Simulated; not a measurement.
# Mn5P3Zn, a composed functional: a self-consistent calculation at fixed positions

Program: an electronic-structure code (development build), plane waves with its own PAW datasets. The cell is a crystal's, with a point defect. It was generated, and needn't be a real material.

## Input

Lengths are in Å, energies in eV and positions fractional. Keys for the starting density, mixing and convergence are left out.

```yaml
crystal:
  lattice:
    - [6.023746, 0.00148, -0.013788]
    - [-3.010591, 5.287424, -0.082593]
    - [-0.007837, -0.058733, 3.3139]
  atoms:
    - { symbol: Mn, position: [0.731139, 0.997583, 0.050459] }
    - { symbol: Mn, position: [0.031409, 0.755508, 0.965929] }
    - { symbol: Mn, position: [0.245683, 0.231568, 0.011539] }
    - { symbol: P, position: [0.318506, 0.621142, 0.139588] }
    - { symbol: P, position: [0.650229, 0.318628, 0.857415] }
    - { symbol: Mn, position: [0.388624, 0.98565, 0.553832] }
    - { symbol: Mn, position: [0.981243, 0.382232, 0.548999] }
    - { symbol: Zn, position: [0.604958, 0.605188, 0.465261] }
    - { symbol: P, position: [0.019422, 0.032439, 0.517218] }
kpoints:
  mp_grid: { grid: [4, 4, 5], shift: [0.5, 0.5, 0.0] }
magnetization:
  spin_polarized: false
scf:
  occupations: { method: cold, width: 0.0152 }
  lower_state_search: "off"
hamiltonian:
  pseudopotentials: { kind: paw }
  xc: { exchange: r2scan, correlation: pbesol }
basis:
  ecutwfc: 500
```

## Result

- Free energy: -25151.7202 eV per cell, -2794.6356 eV per atom (its zero depends on the PAW datasets)
- Energy extrapolated to zero smearing: -25151.7202 eV per cell
- Valence electrons: 102
- k-points at the start of the run: 40
- Spin: not polarised

Electrons near each atom are the smooth valence density's integral over a sphere (radii in Å: Mn 1.40, P 1.39, Zn 1.40). The spheres may overlap, only waves up to 11 Å⁻¹ are summed, and the values aren't ionic charges.

| Atom | Electrons |
|---|---|
| Mn 1 | 15.08 |
| Mn 2 | 15.05 |
| Mn 3 | 15.69 |
| P 4 | 5.39 |
| P 5 | 5.52 |
| Mn 6 | 15.14 |
| Mn 7 | 15.18 |
| Zn 8 | 11.84 |
| P 9 | 5.89 |

Long-wave Fourier components of the smooth valence density, as its integral over the cell times exp(-iG·r), in electrons:

| h k l | d, Å | Re | Im |
|---|---|---|---|
| 0 1 0 | 5.286 | 9.71 | -2.58 |
| 1 0 0 | 5.234 | 6.41 | -4.02 |
| 1 -1 0 | 5.233 | -0.73 | -0.34 |
| 0 0 1 | 3.312 | 3.38 | 3.51 |
| 1 1 0 | 3.042 | -16.3 | -4.06 |
| 1 -2 0 | 3.041 | -17.6 | 0.88 |
| 2 -1 0 | 3.012 | -22.4 | -2.33 |
| 0 1 -1 | 2.852 | 10.2 | 0.99 |
| 1 0 -1 | 2.826 | 6.63 | -6.65 |
| 1 -1 1 | 2.816 | 20.3 | -9.10 |
| 1 -1 -1 | 2.782 | 5.12 | 6.53 |
| 1 0 1 | 2.773 | 13.9 | 1.97 |
| 0 1 1 | 2.764 | 14.3 | 0.69 |
| 0 2 0 | 2.643 | 3.23 | 1.49 |

This state isn't known to be the ground state.
